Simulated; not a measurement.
# Te2Cu2La, r2SCAN: a self-consistent calculation at fixed positions

Program: an electronic-structure code (development build), plane waves with its own PAW datasets. The cell is a known structure type with other elements put in, at an estimated volume. It was generated, and needn't be a real material.

## Input

Lengths are in Å, energies in eV and positions fractional. Keys for the starting density, mixing and convergence are left out.

```yaml
crystal:
  lattice:
    - [2.270207, 3.932114, 0.0]
    - [-2.270207, 3.932114, 0.0]
    - [0.0, 0.0, 7.291942]
  atoms:
    - { symbol: Te, position: [0.3333, 0.3334, 0.2645] }
    - { symbol: Te, position: [0.6667, 0.6666, 0.7355] }
    - { symbol: Cu, position: [0.3333, 0.3334, 0.637] }
    - { symbol: Cu, position: [0.6667, 0.6666, 0.363] }
    - { symbol: La, position: [0.0, 0.0, 0.0] }
kpoints:
  mp_grid: { grid: [5, 5, 3], shift: [0.0, 0.0, 0.0] }
magnetization:
  spin_polarized: false
scf:
  occupations: { method: fermi_dirac }
  lower_state_search: "off"
hamiltonian:
  pseudopotentials: { kind: paw }
  xc: r2scan
basis:
  ecutwfc: 500
```

## Result

- Free energy: -33520.0719 eV per cell, -6704.0144 eV per atom (its zero depends on the PAW datasets)
- Energy extrapolated to zero smearing: -33520.0280 eV per cell
- Valence electrons: 81
- k-points at the start of the run: 24
- Spin: not polarised

Electrons near each atom are the smooth valence density's integral over a sphere (radii in Å: Te 1.40, Cu 1.40, La 1.40). The spheres may overlap, only waves up to 11 Å⁻¹ are summed, and the values aren't ionic charges.

| Atom | Electrons |
|---|---|
| Te 1 | 14.26 |
| Te 2 | 14.26 |
| Cu 3 | 18.31 |
| Cu 4 | 18.31 |
| La 5 | 8.21 |

Long-wave Fourier components of the smooth valence density, as its integral over the cell times exp(-iG·r), in electrons:

| h k l | d, Å | Re | Im |
|---|---|---|---|
| 0 0 1 | 7.292 | -17.2 | 0.00 |
| 1 1 0 | 3.932 | -21.8 | 0.00 |
| 1 0 0 | 3.932 | -21.8 | 0.00 |
| 0 1 0 | 3.932 | -21.8 | 0.00 |
| 0 0 2 | 3.646 | -21.0 | 0.00 |
| 1 0 1 | 3.461 | 18.0 | 0.00 |
| 1 0 -1 | 3.461 | 13.8 | 0.00 |
| 1 1 1 | 3.461 | 13.8 | 0.00 |
| 1 1 -1 | 3.461 | 18.0 | 0.00 |
| 0 1 1 | 3.461 | 18.0 | 0.00 |
| 0 1 -1 | 3.461 | 13.8 | 0.00 |
| 1 0 2 | 2.674 | -7.45 | 0.00 |
| 1 0 -2 | 2.674 | 34.6 | 0.00 |
| 1 1 2 | 2.674 | 34.6 | 0.00 |

This state isn't known to be the ground state.
